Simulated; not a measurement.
# Cu2Bi2Ba2, r2SCAN: a self-consistent calculation at fixed positions

Program: an electronic-structure code (development build), plane waves with its own PAW datasets. The cell is a slab in vacuum. It was generated, and needn't be a real material.

## Input

Lengths are in Å, energies in eV and positions fractional. Keys for the starting density, mixing and convergence are left out.

```yaml
crystal:
  lattice:
    - [9.268302, 0.0, 0.0]
    - [0.038902, 4.652677, 0.0]
    - [0.0, 0.0, 14.277156]
  atoms:
    - { symbol: Cu, position: [0.740949, 0.901865, 0.240197] }
    - { symbol: Cu, position: [0.244296, 0.420861, 0.138847] }
    - { symbol: Bi, position: [0.254325, 0.935244, 0.231909] }
    - { symbol: Bi, position: [0.734703, 0.393512, 0.145471] }
    - { symbol: Ba, position: [0.995087, 0.94778, 0.048338] }
    - { symbol: Ba, position: [0.485574, 0.944647, 0.031988] }
kpoints:
  mp_grid: { grid: [2, 4, 1], shift: [0.0, 0.5, 0.0] }
magnetization:
  spin_polarized: false
scf:
  occupations: { method: fermi_dirac }
  lower_state_search: "off"
hamiltonian:
  pseudopotentials: { kind: paw }
  xc: r2scan
basis:
  ecutwfc: 500
```

## Result

- Free energy: -50012.1832 eV per cell, -8335.3639 eV per atom (its zero depends on the PAW datasets)
- Energy extrapolated to zero smearing: -50012.1032 eV per cell
- Valence electrons: 88
- k-points at the start of the run: 4
- Spin: not polarised

Electrons near each atom are the smooth valence density's integral over a sphere (radii in Å: Cu 1.40, Bi 1.40, Ba 1.40). The spheres may overlap, only waves up to 11 Å⁻¹ are summed, and the values aren't ionic charges.

| Atom | Electrons |
|---|---|
| Cu 1 | 18.17 |
| Cu 2 | 18.32 |
| Bi 3 | 12.87 |
| Bi 4 | 12.94 |
| Ba 5 | 7.32 |
| Ba 6 | 7.33 |

Long-wave Fourier components of the smooth valence density, as the integral over the cell of the density times exp(-iG·r), in electrons:

| h k l | d, Å | Re | Im |
|---|---|---|---|
| 0 0 1 | 14.277 | 41.8 | -64.1 |
| 1 0 0 | 9.268 | -2.06 | -0.64 |
| 1 0 1 | 7.774 | 0.65 | -3.19 |
| 1 0 -1 | 7.774 | -1.97 | -5.43 |
| 0 0 2 | 7.139 | -23.6 | -43.8 |
| 1 0 2 | 5.655 | -5.26 | -6.29 |
| 1 0 -2 | 5.655 | 6.91 | -5.29 |
| 0 0 3 | 4.759 | -23.4 | 5.69 |
| 0 1 0 | 4.653 | 11.4 | 2.94 |
| 2 0 0 | 4.634 | -44.0 | -3.23 |
| 0 1 1 | 4.424 | 0.93 | -12.8 |
| 0 1 -1 | 4.424 | -5.72 | 3.60 |
| 2 0 1 | 4.408 | -12.4 | 44.7 |
| 2 0 -1 | 4.408 | -5.38 | -46.2 |

This state isn't known to be the ground state.
